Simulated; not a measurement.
# Cu4Sc4O8, PBE +U: a self-consistent calculation at fixed positions

Program: an electronic-structure code (development build), plane waves with its own PAW datasets. The cell matches entry 4000159 of the Crystallography Open Database, at 1.040 times its volume per atom.

## Input

Lengths are in Å, energies in eV and positions fractional. Keys for the starting density, mixing and convergence are left out.

```yaml
crystal:
  lattice:
    - [3.25841099, 0.0, 11.55599248]
    - [-1.6292055, 2.82186253, 0.0]
    - [3.25841099, 0.0, -11.55599248]
  atoms:
    - { symbol: Cu, position: [0.29165, 0.6667, 0.04165] }
    - { symbol: Cu, position: [0.79165, 0.6667, 0.54165] }
    - { symbol: Cu, position: [0.2083, 0.3333, 0.4583] }
    - { symbol: Cu, position: [0.7083, 0.3333, 0.9583] }
    - { symbol: Sc, position: [0.0, 0.0, 0.0] }
    - { symbol: Sc, position: [0.5, 0.0, 0.5] }
    - { symbol: Sc, position: [0.25, 0.0, 0.75] }
    - { symbol: Sc, position: [0.75, 0.0, 0.25] }
    - { symbol: O, position: [0.211375, 0.6667, 0.121925] }
    - { symbol: O, position: [0.711375, 0.6667, 0.621925] }
    - { symbol: O, position: [0.128025, 0.3333, 0.538575] }
    - { symbol: O, position: [0.628025, 0.3333, 0.038575] }
    - { symbol: O, position: [0.371925, 0.6667, 0.961375] }
    - { symbol: O, position: [0.871925, 0.6667, 0.461375] }
    - { symbol: O, position: [0.288625, 0.3334, 0.378075] }
    - { symbol: O, position: [0.788625, 0.3334, 0.878075] }
kpoints:
  mp_grid: { grid: [4, 6, 4], shift: [0.0, 0.5, 0.0] }
magnetization:
  spin_polarized: true
scf:
  occupations: { method: gaussian, width: 0.0776 }
hamiltonian:
  pseudopotentials: { kind: paw }
  xc: pbe
  hubbard:
    projectors: all-electron-ortho-atomic
    sites: [{ species: Cu, l: d, u_eff: 4.9 }]
basis:
  ecutwfc: 420
```

## Result

- Free energy: -39598.9542 eV per cell, -2474.9346 eV per atom (its zero depends on the PAW datasets)
- Energy extrapolated to zero smearing: -39598.9542 eV per cell
- Valence electrons: 168
- k-points at the start of the run: 48
- Spin: collinear, with every site's spin moment under 0.01 μB

Electrons near each atom are the smooth valence density's integral over a sphere (radii in Å: Cu 1.40, Sc 1.40, O 0.95). The spheres may overlap, only waves up to 11 Å⁻¹ are summed, and the values aren't ionic charges.

| Atom | Electrons |
|---|---|
| Cu 1 | 18.92 |
| Cu 2 | 18.92 |
| Cu 3 | 18.92 |
| Cu 4 | 18.92 |
| Sc 5 | 9.86 |
| Sc 6 | 9.86 |
| Sc 7 | 9.86 |
| Sc 8 | 9.86 |
| O 9 | 5.74 |
| O 10 | 5.74 |
| O 11 | 5.74 |
| O 12 | 5.74 |
| O 13 | 5.74 |
| O 14 | 5.74 |
| O 15 | 5.74 |
| O 16 | 5.74 |

Long-wave Fourier components of the smooth valence density, as its integral over the cell times exp(-iG·r), in electrons:

| h k l | d, Å | Re | Im |
|---|---|---|---|
| 2 0 -2 | 5.778 | -14.2 | 0.00 |
| 4 0 -4 | 2.889 | 60.0 | 0.00 |
| 1 -1 1 | 2.822 | -21.9 | -0.01 |
| 1 0 1 | 2.822 | -21.9 | -0.01 |
| 0 1 0 | 2.822 | -21.9 | 0.00 |
| 0 1 -2 | 2.741 | -63.9 | 0.02 |
| 2 -1 0 | 2.741 | 63.9 | 0.02 |
| 0 0 2 | 2.741 | 63.9 | 0.02 |
| 2 0 0 | 2.741 | -63.9 | -0.02 |
| 1 1 -1 | 2.741 | 63.9 | 0.00 |
| 1 -1 -1 | 2.741 | -63.9 | 0.00 |
| 1 1 -3 | 2.536 | 41.5 | -0.01 |
| 3 -1 -1 | 2.536 | 41.5 | 0.01 |
| 1 0 -3 | 2.536 | 41.5 | 0.00 |

This state isn't known to be the ground state.
